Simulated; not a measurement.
# Cr2Cl4Nb2Se2, r2SCAN: a self-consistent calculation at fixed positions

Program: an electronic-structure code (development build), plane waves with its own PAW datasets. The cell is a stack of two films. It was generated, and needn't be a real material.

## Input

Lengths are in Å, energies in eV and positions fractional. Keys for the starting density, mixing and convergence are left out.

```yaml
crystal:
  lattice:
    - [6.022742, -0.020413, 0.021896]
    - [0.012062, -3.552414, 0.001732]
    - [0.037637, -0.005037, 10.377433]
  atoms:
    - { symbol: Cr, position: [0.45042, 0.070319, 0.462564], spin: 3.0 }
    - { symbol: Cr, position: [0.917627, 0.674687, 0.161433], spin: 3.0 }
    - { symbol: Cl, position: [0.693166, 0.109007, 0.063353], spin: 0.0 }
    - { symbol: Cl, position: [0.154745, 0.105969, 0.244837], spin: 0.0 }
    - { symbol: Cl, position: [0.206895, 0.616682, 0.543298], spin: 0.0 }
    - { symbol: Cl, position: [0.67184, 0.663283, 0.375648], spin: 0.0 }
    - { symbol: Nb, position: [0.135391, 0.119386, 0.83561], spin: 1.0 }
    - { symbol: Nb, position: [0.667868, 0.10664, 0.807719], spin: 1.0 }
    - { symbol: Se, position: [0.449019, 0.620148, 0.932595], spin: 0.0 }
    - { symbol: Se, position: [0.923453, 0.639877, 0.726436], spin: 0.0 }
kpoints:
  mp_grid: { grid: [3, 5, 2], shift: [0.5, 0.5, 0.5] }
magnetization:
  spin_polarized: true
scf:
  occupations: { method: fermi_dirac }
hamiltonian:
  pseudopotentials: { kind: paw }
  xc: r2scan
basis:
  ecutwfc: 500
```

## Result

- Free energy: -31187.8250 eV per cell, -3118.7825 eV per atom (its zero depends on the PAW datasets)
- Energy extrapolated to zero smearing: -31187.7307 eV per cell
- Valence electrons: 114
- k-points at the start of the run: 15
- Spin: collinear
- Total spin moment of the cell: about 5.3 μB

Electrons near each atom are the smooth valence density's integral over a sphere (radii in Å: Cr 1.40, Cl 1.28, Nb 1.40, Se 1.40). The spheres may overlap, only waves up to 11 Å⁻¹ are summed, and the values aren't ionic charges. The spin moments are the program's own, from other spheres that don't overlap.

| Atom | Electrons | Spin moment, μB |
|---|---|---|
| Cr 1 | 13.13 | 3.25 |
| Cr 2 | 13.07 | 3.39 |
| Cl 3 | 6.37 | -0.05 |
| Cl 4 | 6.29 | 0.01 |
| Cl 5 | 6.32 | -0.05 |
| Cl 6 | 6.35 | 0.02 |
| Nb 7 | 11.35 | -0.98 |
| Nb 8 | 11.50 | -0.55 |
| Se 9 | 15.31 | 0.00 |
| Se 10 | 15.57 | 0.01 |

Long-wave Fourier components of the smooth valence density, as its integral over the cell times exp(-iG·r), in electrons:

| h k l | d, Å | Re | Im |
|---|---|---|---|
| 0 0 1 | 10.377 | 11.6 | 16.9 |
| 1 0 0 | 6.022 | -0.04 | 5.80 |
| 1 0 1 | 5.225 | 3.23 | 8.81 |
| 1 0 -1 | 5.192 | 2.88 | 5.73 |
| 0 0 2 | 5.189 | -8.05 | 15.2 |
| 1 0 2 | 3.945 | -26.1 | -37.8 |
| 1 0 -2 | 3.917 | -42.0 | 11.9 |
| 0 1 0 | 3.552 | 1.63 | 13.2 |
| 0 0 3 | 3.459 | -23.1 | -10.0 |
| 0 1 1 | 3.362 | -4.01 | 0.46 |
| 0 1 -1 | 3.360 | -7.00 | 5.48 |
| 1 1 0 | 3.069 | -15.8 | 5.82 |
| 1 -1 0 | 3.051 | -2.03 | -12.5 |
| 2 0 0 | 3.011 | 14.3 | 6.51 |

A later search on this cell and these settings reached a state 3.1 meV per atom lower, so the state above isn't the ground state.
